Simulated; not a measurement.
# Si2LiTiGa2, r2SCAN: a self-consistent calculation at fixed positions

Program: an electronic-structure code (development build), plane waves with its own PAW datasets. The cell is a crystal's, with a point defect. It was generated, and needn't be a real material.

## Input

Lengths are in Å, energies in eV and positions fractional. Keys for the starting density, mixing and convergence are left out.

```yaml
crystal:
  lattice:
    - [-2.929038, 5.985327, 3.000295]
    - [2.955632, 0.009262, 3.008365]
    - [2.948959, 2.994657, 0.015934]
  atoms:
    - { symbol: Si, position: [0.220716, 0.749448, 0.531411] }
    - { symbol: Si, position: [0.745185, 0.219533, 0.522858] }
    - { symbol: Li, position: [0.988256, 0.988103, 0.99181] }
    - { symbol: Ti, position: [0.482146, 0.448657, 0.992889] }
    - { symbol: Ga, position: [0.117521, 0.35719, 0.284572] }
    - { symbol: Ga, position: [0.597103, 0.825355, 0.316321] }
kpoints:
  mp_grid: { grid: [3, 5, 5], shift: [0.0, 0.5, 0.5] }
magnetization:
  spin_polarized: false
scf:
  occupations: { method: fermi_dirac }
  lower_state_search: "off"
hamiltonian:
  pseudopotentials: { kind: paw }
  xc: r2scan
basis:
  ecutwfc: 500
```

## Result

- Free energy: -11567.5127 eV per cell, -1927.9188 eV per atom (its zero depends on the PAW datasets)
- Energy extrapolated to zero smearing: -11567.4425 eV per cell
- Valence electrons: 49
- k-points at the start of the run: 38
- Spin: not polarised

Electrons near each atom are the smooth valence density's integral over a sphere (radii in Å: Si 1.40, Li 1.40, Ti 1.40, Ga 1.40). The spheres may overlap, only waves up to 11 Å⁻¹ are summed, and the values aren't ionic charges.

| Atom | Electrons |
|---|---|
| Si 1 | 3.33 |
| Si 2 | 3.22 |
| Li 3 | 2.80 |
| Ti 4 | 10.93 |
| Ga 5 | 12.40 |
| Ga 6 | 12.48 |

Long-wave Fourier components of the smooth valence density, as its integral over the cell times exp(-iG·r), in electrons:

| h k l | d, Å | Re | Im |
|---|---|---|---|
| 1 0 0 | 6.866 | -8.52 | -2.15 |
| 0 1 0 | 3.611 | -7.28 | -1.37 |
| 1 0 1 | 3.599 | -6.00 | -1.62 |
| 0 1 1 | 3.573 | -6.16 | -2.77 |
| 1 1 1 | 3.454 | 5.98 | 23.6 |
| 1 -1 0 | 3.439 | 8.84 | 17.6 |
| 2 0 0 | 3.433 | 11.2 | -17.4 |
| 0 0 1 | 3.429 | 0.96 | -17.4 |
| 1 1 0 | 2.998 | -6.64 | -1.98 |
| 2 0 1 | 2.991 | -7.33 | 4.17 |
| 1 -1 -1 | 2.946 | -6.99 | -5.53 |
| 2 1 1 | 2.755 | -2.28 | -4.78 |
| 2 -1 0 | 2.724 | -5.00 | 0.37 |
| 1 0 -1 | 2.719 | -2.41 | -1.46 |

This state isn't known to be the ground state.
